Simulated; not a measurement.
# Hg4Nd2, PBE: a self-consistent calculation at fixed positions

Program: an electronic-structure code (development build), plane waves with its own PAW datasets. The cell matches entry 1523874 of the Crystallography Open Database, at 0.964 times its volume per atom.

## Input

Lengths are in Å, energies in eV and positions fractional. Keys for the starting density, mixing and convergence are left out.

```yaml
crystal:
  lattice:
    - [2.42193125, 4.19490937, 0.0]
    - [7.26579374, -4.19490937, 0.0]
    - [0.0, 0.0, 3.47683441]
  atoms:
    - { symbol: Hg, position: [0.0, 0.3333, 0.46] }
    - { symbol: Hg, position: [0.5, 0.8333, 0.46] }
    - { symbol: Hg, position: [0.0, 0.6667, 0.54] }
    - { symbol: Hg, position: [0.5, 0.1667, 0.54] }
    - { symbol: Nd, position: [0.0, 0.0, 0.0], spin: 3, spin_axis: [0.0, 0.0, 1.0] }
    - { symbol: Nd, position: [0.5, 0.5, 0.0], spin: -3, spin_axis: [0.0, 0.0, 1.0] }
kpoints:
  mp_grid: { grid: [4, 2, 5], shift: [0.0, 0.0, 0.5] }
magnetization:
  noncollinear: true
  spin_orbit: false
scf:
  occupations: { method: gaussian, width: 0.0681 }
hamiltonian:
  pseudopotentials: { kind: paw }
  xc: pbe
basis:
  ecutwfc: 420
```

## Result

- Free energy: -69918.0977 eV per cell, -11653.0163 eV per atom (its zero depends on the PAW datasets)
- Energy extrapolated to zero smearing: -69918.0878 eV per cell
- Valence electrons: 108
- k-points at the start of the run: 18
- Spin: spinor wavefunctions
- Total spin moment of the cell: about (0.0, 0.0, 0.0) μB

Electrons near each atom are the smooth valence density's integral over a sphere (radii in Å: Hg 1.40, Nd 1.40). The spheres may overlap, only waves up to 11 Å⁻¹ are summed, and the values aren't ionic charges. The spin moments are the program's own, under a smooth weight round each atom that overlaps its neighbours', so an atom can show some of a neighbour's spin and they needn't add up to the total.

| Atom | Electrons | Spin moment (x, y, z), μB |
|---|---|---|
| Hg 1 | 18.74 | 0.00, 0.00, 0.00 |
| Hg 2 | 18.74 | 0.00, 0.00, 0.00 |
| Hg 3 | 18.74 | 0.00, 0.00, 0.00 |
| Hg 4 | 18.74 | 0.00, 0.00, 0.00 |
| Nd 5 | 11.59 | 0.00, 0.00, 3.17 |
| Nd 6 | 11.59 | 0.00, 0.00, -3.17 |

Long-wave Fourier components of the smooth valence density, as the integral over the cell of the density times exp(-iG·r), in electrons:

| h k l | d, Å | Re | Im |
|---|---|---|---|
| 1 1 0 | 4.195 | -12.7 | 0.00 |
| 1 -1 0 | 4.195 | -12.7 | 0.00 |
| 0 2 0 | 4.195 | -12.8 | 0.00 |
| 0 0 1 | 3.477 | -38.6 | 0.00 |
| 1 1 1 | 2.677 | 23.3 | 0.00 |
| 1 1 -1 | 2.677 | 42.7 | 0.00 |
| 1 -1 1 | 2.677 | 42.7 | 0.00 |
| 1 -1 -1 | 2.677 | 23.3 | 0.00 |
| 0 2 1 | 2.677 | 42.7 | 0.00 |
| 0 2 -1 | 2.677 | 23.3 | 0.00 |
| 2 0 0 | 2.422 | 49.7 | 0.00 |
| 1 3 0 | 2.422 | 49.7 | 0.00 |
| 1 -3 0 | 2.422 | 49.7 | 0.00 |
| 2 2 0 | 2.098 | -9.33 | 0.00 |

A later search on this cell and these settings reached a state 6.9 meV per atom lower, so the state above isn't the ground state. An open f shell has many self-consistent states, and a run often ends in a higher one.
